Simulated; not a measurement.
# O4CuH2, PBE with spin-orbit coupling: a self-consistent calculation at fixed positions

Program: an electronic-structure code (development build), plane waves with its own PAW datasets. The cell is a known structure type with other elements put in, then strained and with its atoms displaced. It was generated, and needn't be a real material.

## Input

Lengths are in Å, energies in eV and positions fractional. Keys for the starting density, mixing and convergence are left out.

```yaml
crystal:
  lattice:
    - [-0.007289, 3.126912, 0.00175]
    - [3.127742, -0.007289, 0.002935]
    - [1.555691, 1.557107, -4.835539]
  atoms:
    - { symbol: O, position: [0.516436, 0.025734, 0.986808] }
    - { symbol: O, position: [0.008396, 0.514798, 0.992266] }
    - { symbol: O, position: [0.733819, 0.241822, 0.510673] }
    - { symbol: O, position: [0.229598, 0.749027, 0.502486] }
    - { symbol: Cu, position: [0.010651, 0.997299, 0.002043], spin: 1, spin_axis: [0.20275, 0.45017, -0.86962] }
    - { symbol: H, position: [0.358549, 0.347578, 0.302156] }
    - { symbol: H, position: [0.652991, 0.626863, 0.713837] }
kpoints:
  mp_grid: { grid: [6, 6, 4], shift: [0.5, 0.5, 0.0] }
magnetization:
  noncollinear: true
  spin_orbit: true
scf:
  occupations: { method: fermi_dirac, width: 0.0191 }
hamiltonian:
  pseudopotentials: { kind: paw_fr }
  xc: pbe
basis:
  ecutwfc: 420
```

## Result

- Free energy: -8906.8881 eV per cell, -1272.4126 eV per atom (its zero depends on the PAW datasets)
- Energy extrapolated to zero smearing: -8906.8866 eV per cell
- Valence electrons: 45
- k-points at the start of the run: 144
- Spin: spinor wavefunctions
- Total spin moment of the cell: about (0.7, 1.0, -0.2) μB

Electrons near each atom are the smooth valence density's integral over a sphere (radii in Å: O 0.95, Cu 1.40, H 0.66). The spheres may overlap, only waves up to 11 Å⁻¹ are summed, and the values aren't ionic charges. The spin moments are the program's own, under a smooth weight round each atom that overlaps its neighbours', so an atom can show some of a neighbour's spin and they needn't add up to the total.

| Atom | Electrons | Spin moment (x, y, z), μB |
|---|---|---|
| O 1 | 6.07 | 0.10, 0.17, -0.03 |
| O 2 | 6.08 | 0.10, 0.15, -0.03 |
| O 3 | 5.28 | 0.23, 0.36, -0.06 |
| O 4 | 5.28 | 0.22, 0.34, -0.06 |
| Cu 5 | 23.48 | 0.10, 0.16, -0.03 |
| H 6 | 0.35 | 0.05, 0.07, -0.01 |
| H 7 | 0.35 | 0.05, 0.08, -0.01 |

Long-wave Fourier components of the smooth valence density, as its integral over the cell times exp(-iG·r), in electrons:

| h k l | d, Å | Re | Im |
|---|---|---|---|
| 0 0 1 | 4.838 | 16.4 | 0.94 |
| 0 1 0 | 2.978 | 13.8 | -0.10 |
| 1 0 0 | 2.976 | 13.8 | -0.70 |
| 0 1 1 | 2.974 | 13.7 | -0.12 |
| 1 0 1 | 2.974 | 13.3 | -1.04 |
| 0 0 2 | 2.419 | 26.8 | 0.14 |
| 0 1 -1 | 2.247 | 12.4 | 0.08 |
| 1 0 -1 | 2.246 | 12.9 | -0.33 |
| 1 0 2 | 2.244 | 13.1 | -1.27 |
| 0 1 2 | 2.243 | 12.6 | -0.12 |
| 1 -1 0 | 2.216 | -0.81 | -2.03 |
| 1 1 1 | 2.206 | -0.69 | -0.48 |
| 1 -1 1 | 2.015 | 10.9 | -1.52 |
| 1 -1 -1 | 2.015 | 10.8 | 0.04 |

This state isn't known to be the ground state.
